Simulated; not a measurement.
# RhO2Au2, r2SCAN: a self-consistent calculation at fixed positions

Program: an electronic-structure code (development build), plane waves with its own PAW datasets. The cell is a known structure type with other elements put in, at an estimated volume. It was generated, and needn't be a real material.

## Input

Lengths are in Å, energies in eV and positions fractional. Keys for the starting density, mixing and convergence are left out.

```yaml
crystal:
  lattice:
    - [0.0, 2.924101, 0.0]
    - [2.532368, -1.462051, 0.0]
    - [-0.844116, 1.462051, -8.055899]
  atoms:
    - { symbol: Rh, position: [0.0, 0.0, 0.0] }
    - { symbol: O, position: [0.3894, 0.6521, 0.8733] }
    - { symbol: O, position: [0.6106, 0.3479, 0.1267] }
    - { symbol: Au, position: [0.7911, 0.22333, 0.64113] }
    - { symbol: Au, position: [0.2089, 0.77667, 0.35887] }
kpoints:
  mp_grid: { grid: [7, 7, 3], shift: [0.0, 0.0, 0.5] }
magnetization:
  spin_polarized: false
scf:
  occupations: { method: fermi_dirac, width: 0.0256 }
  lower_state_search: "off"
hamiltonian:
  pseudopotentials: { kind: paw }
  xc: r2scan
basis:
  ecutwfc: 500
```

## Result

- Free energy: -33875.0129 eV per cell, -6775.0026 eV per atom (its zero depends on the PAW datasets)
- Energy extrapolated to zero smearing: -33875.0109 eV per cell
- Valence electrons: 67
- k-points at the start of the run: 74
- Spin: not polarised

Electrons near each atom are the smooth valence density's integral over a sphere (radii in Å: Rh 1.40, O 0.95, Au 1.40). The spheres may overlap, only waves up to 11 Å⁻¹ are summed, and the values aren't ionic charges.

| Atom | Electrons |
|---|---|
| Rh 1 | 17.27 |
| O 2 | 5.80 |
| O 3 | 5.80 |
| Au 4 | 17.83 |
| Au 5 | 17.83 |

Long-wave Fourier components of the smooth valence density, as its integral over the cell times exp(-iG·r), in electrons:

| h k l | d, Å | Re | Im |
|---|---|---|---|
| 0 0 1 | 8.056 | 1.48 | 0.00 |
| 0 0 2 | 4.028 | 6.96 | 0.00 |
| 0 0 3 | 2.685 | 22.3 | 0.00 |
| 0 1 0 | 2.519 | 7.86 | 0.00 |
| 1 0 0 | 2.519 | 8.13 | 0.00 |
| 1 -1 1 | 2.519 | 8.13 | 0.00 |
| 0 1 -1 | 2.478 | -6.51 | 0.00 |
| 1 0 1 | 2.478 | -9.28 | 0.00 |
| 1 -1 0 | 2.478 | -9.28 | 0.00 |
| 0 1 1 | 2.336 | 12.9 | 0.00 |
| 1 0 -1 | 2.336 | 11.6 | 0.00 |
| 1 -1 2 | 2.336 | 11.6 | 0.00 |
| 0 1 -2 | 2.243 | 29.5 | 0.00 |
| 1 0 2 | 2.243 | 27.7 | 0.00 |

This state isn't known to be the ground state.
